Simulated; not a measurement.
# Bi4O12Mn4, PBE +U: a self-consistent calculation at fixed positions

Program: an electronic-structure code (development build), plane waves with its own PAW datasets. The cell is a known structure type with other elements put in, at an estimated volume. It was generated, and needn't be a real material.

## Input

Lengths are in Å, energies in eV and positions fractional. Keys for the starting density, mixing and convergence are left out.

```yaml
crystal:
  lattice:
    - [0.0, 9.36517928, 0.0]
    - [5.4069957, 0.0, 0.0]
    - [0.0, -3.1217271, 4.4906403]
  atoms:
    - { symbol: Bi, position: [0.0, 0.0, 0.0] }
    - { symbol: Bi, position: [0.5, 0.5, 0.0] }
    - { symbol: Bi, position: [0.0, 0.5, 0.5] }
    - { symbol: Bi, position: [0.5, 0.0, 0.5] }
    - { symbol: O, position: [0.46305, 0.02765, 0.8743] }
    - { symbol: O, position: [0.96305, 0.52765, 0.8743] }
    - { symbol: O, position: [0.21945, 0.72875, 0.8743] }
    - { symbol: O, position: [0.71945, 0.22875, 0.8743] }
    - { symbol: O, position: [0.1918, 0.2436, 0.8743] }
    - { symbol: O, position: [0.6918, 0.7436, 0.8743] }
    - { symbol: O, position: [0.1918, 0.2564, 0.3743] }
    - { symbol: O, position: [0.6918, 0.7564, 0.3743] }
    - { symbol: O, position: [0.46305, 0.47235, 0.3743] }
    - { symbol: O, position: [0.96305, 0.97235, 0.3743] }
    - { symbol: O, position: [0.21945, 0.77125, 0.3743] }
    - { symbol: O, position: [0.71945, 0.27125, 0.3743] }
    - { symbol: Mn, position: [0.2222, 0.0, 0.6666], spin: 4.5 }
    - { symbol: Mn, position: [0.7222, 0.5, 0.6666], spin: 4.5 }
    - { symbol: Mn, position: [0.2222, 0.5, 0.1666], spin: -4.5 }
    - { symbol: Mn, position: [0.7222, 0.0, 0.1666], spin: -4.5 }
kpoints:
  mp_grid: { grid: [3, 4, 4], shift: [0.0, 0.5, 0.0] }
magnetization:
  spin_polarized: true
scf:
  occupations: { method: fermi_dirac }
hamiltonian:
  pseudopotentials: { kind: paw }
  xc: pbe
  hubbard:
    projectors: all-electron-ortho-atomic
    sites: [{ species: Mn, l: d, u_eff: 2.63 }]
basis:
  ecutwfc: 420
```

## Result

- Free energy: -71981.9990 eV per cell, -3599.1000 eV per atom (its zero depends on the PAW datasets)
- Energy extrapolated to zero smearing: -71981.9540 eV per cell
- Valence electrons: 192
- k-points at the start of the run: 24
- Spin: collinear
- Total spin moment of the cell: about -16.1 μB

Electrons near each atom are the smooth valence density's integral over a sphere (radii in Å: Bi 1.40, O 0.95, Mn 1.40). The spheres may overlap, only waves up to 11 Å⁻¹ are summed, and the values aren't ionic charges. The spin moments are the program's own, from other spheres that don't overlap.

| Atom | Electrons | Spin moment, μB |
|---|---|---|
| Bi 1 | 12.68 | -0.01 |
| Bi 2 | 12.68 | -0.01 |
| Bi 3 | 12.68 | -0.01 |
| Bi 4 | 12.68 | -0.01 |
| O 5 | 5.75 | -0.01 |
| O 6 | 5.75 | -0.01 |
| O 7 | 5.75 | -0.01 |
| O 8 | 5.75 | -0.01 |
| O 9 | 5.75 | -0.01 |
| O 10 | 5.75 | -0.01 |
| O 11 | 5.75 | -0.01 |
| O 12 | 5.75 | -0.01 |
| O 13 | 5.75 | -0.01 |
| O 14 | 5.75 | -0.01 |
| O 15 | 5.75 | -0.01 |
| O 16 | 5.75 | -0.01 |
| Mn 17 | 15.67 | -3.26 |
| Mn 18 | 15.67 | -3.26 |
| Mn 19 | 15.67 | -3.26 |
| Mn 20 | 15.67 | -3.26 |

Long-wave Fourier components of the smooth valence density, as the integral over the cell of the density times exp(-iG·r), in electrons:

| h k l | d, Å | Re | Im |
|---|---|---|---|
| 1 1 -1 | 3.845 | -20.7 | 27.9 |
| 1 -1 -1 | 3.845 | -20.7 | 27.9 |
| 2 0 0 | 3.845 | -20.7 | -27.9 |
| 1 1 1 | 2.734 | 48.1 | 12.0 |
| 1 -1 1 | 2.734 | 48.1 | 12.0 |
| 2 0 -2 | 2.734 | 48.1 | -12.0 |
| 0 2 0 | 2.704 | 49.3 | 0.00 |
| 3 1 -1 | 2.704 | 49.3 | 0.00 |
| 3 -1 -1 | 2.704 | 49.3 | 0.00 |
| 0 2 1 | 2.316 | 7.12 | -6.99 |
| 0 2 -1 | 2.316 | -7.12 | -6.99 |
| 3 1 -2 | 2.316 | 7.12 | 6.99 |
| 3 -1 -2 | 2.316 | -7.12 | -6.99 |
| 3 1 0 | 2.316 | -7.12 | 6.99 |

This state isn't known to be the ground state.
